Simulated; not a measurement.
# Y4Pd4Pb2, a composed functional: a self-consistent calculation at fixed positions

Program: an electronic-structure code (development build), plane waves with its own PAW datasets. The cell matches entry 1532869 of the Crystallography Open Database, at 0.986 times its volume per atom.

## Input

Lengths are in Å, energies in eV and positions fractional. Keys for the starting density, mixing and convergence are left out.

```yaml
crystal:
  lattice:
    - [7.68900751, 0.0, 0.0]
    - [0.0, 7.68900751, 0.0]
    - [0.0, 0.0, 3.66019527]
  atoms:
    - { symbol: "Y", position: [0.1734, 0.6734, 0.5] }
    - { symbol: "Y", position: [0.3266, 0.1734, 0.5] }
    - { symbol: "Y", position: [0.8266, 0.3266, 0.5] }
    - { symbol: "Y", position: [0.6734, 0.8266, 0.5] }
    - { symbol: Pd, position: [0.3749, 0.8749, 0.0] }
    - { symbol: Pd, position: [0.1251, 0.3749, 0.0] }
    - { symbol: Pd, position: [0.6251, 0.1251, 0.0] }
    - { symbol: Pd, position: [0.8749, 0.6251, 0.0] }
    - { symbol: Pb, position: [0.0, 0.0, 0.0] }
    - { symbol: Pb, position: [0.5, 0.5, 0.0] }
kpoints:
  mp_grid: { grid: [3, 3, 5], shift: [0.5, 0.5, 0.5] }
magnetization:
  spin_polarized: false
scf:
  occupations: { method: cold, width: 0.0165 }
  lower_state_search: "off"
hamiltonian:
  pseudopotentials: { kind: paw }
  xc: { exchange: slater, correlation: vwn5 }
basis:
  ecutwfc: 420
```

## Result

- Free energy: -65579.9232 eV per cell, -6557.9923 eV per atom (its zero depends on the PAW datasets)
- Energy extrapolated to zero smearing: -65579.9225 eV per cell
- Valence electrons: 144
- k-points at the start of the run: 9
- Spin: not polarised

Electrons near each atom are the smooth valence density's integral over a sphere (radii in Å: Y 1.40, Pd 1.40, Pb 1.40). The spheres may overlap, only waves up to 11 Å⁻¹ are summed, and the values aren't ionic charges.

| Atom | Electrons |
|---|---|
| Y 1 | 8.94 |
| Y 2 | 8.94 |
| Y 3 | 8.94 |
| Y 4 | 8.94 |
| Pd 5 | 17.43 |
| Pd 6 | 17.43 |
| Pd 7 | 17.43 |
| Pd 8 | 17.43 |
| Pb 9 | 12.15 |
| Pb 10 | 12.15 |

Long-wave Fourier components of the smooth valence density, as its integral over the cell times exp(-iG·r), in electrons:

| h k l | d, Å | Re | Im |
|---|---|---|---|
| 1 1 0 | 5.437 | -15.9 | 0.00 |
| 1 -1 0 | 5.437 | -15.9 | 0.00 |
| 0 2 0 | 3.845 | 3.35 | 0.00 |
| 2 0 0 | 3.845 | 3.35 | 0.00 |
| 0 0 1 | 3.660 | 45.8 | 0.00 |
| 1 2 0 | 3.439 | 18.8 | 0.00 |
| 1 -2 0 | 3.439 | -18.8 | 0.00 |
| 2 1 0 | 3.439 | -18.8 | 0.00 |
| 2 -1 0 | 3.439 | 18.8 | 0.00 |
| 1 1 1 | 3.036 | -3.76 | 0.00 |
| 1 1 -1 | 3.036 | -3.76 | 0.00 |
| 1 -1 1 | 3.036 | -3.76 | 0.00 |
| 1 -1 -1 | 3.036 | -3.76 | 0.00 |
| 2 2 0 | 2.719 | 19.5 | 0.00 |

This state isn't known to be the ground state.
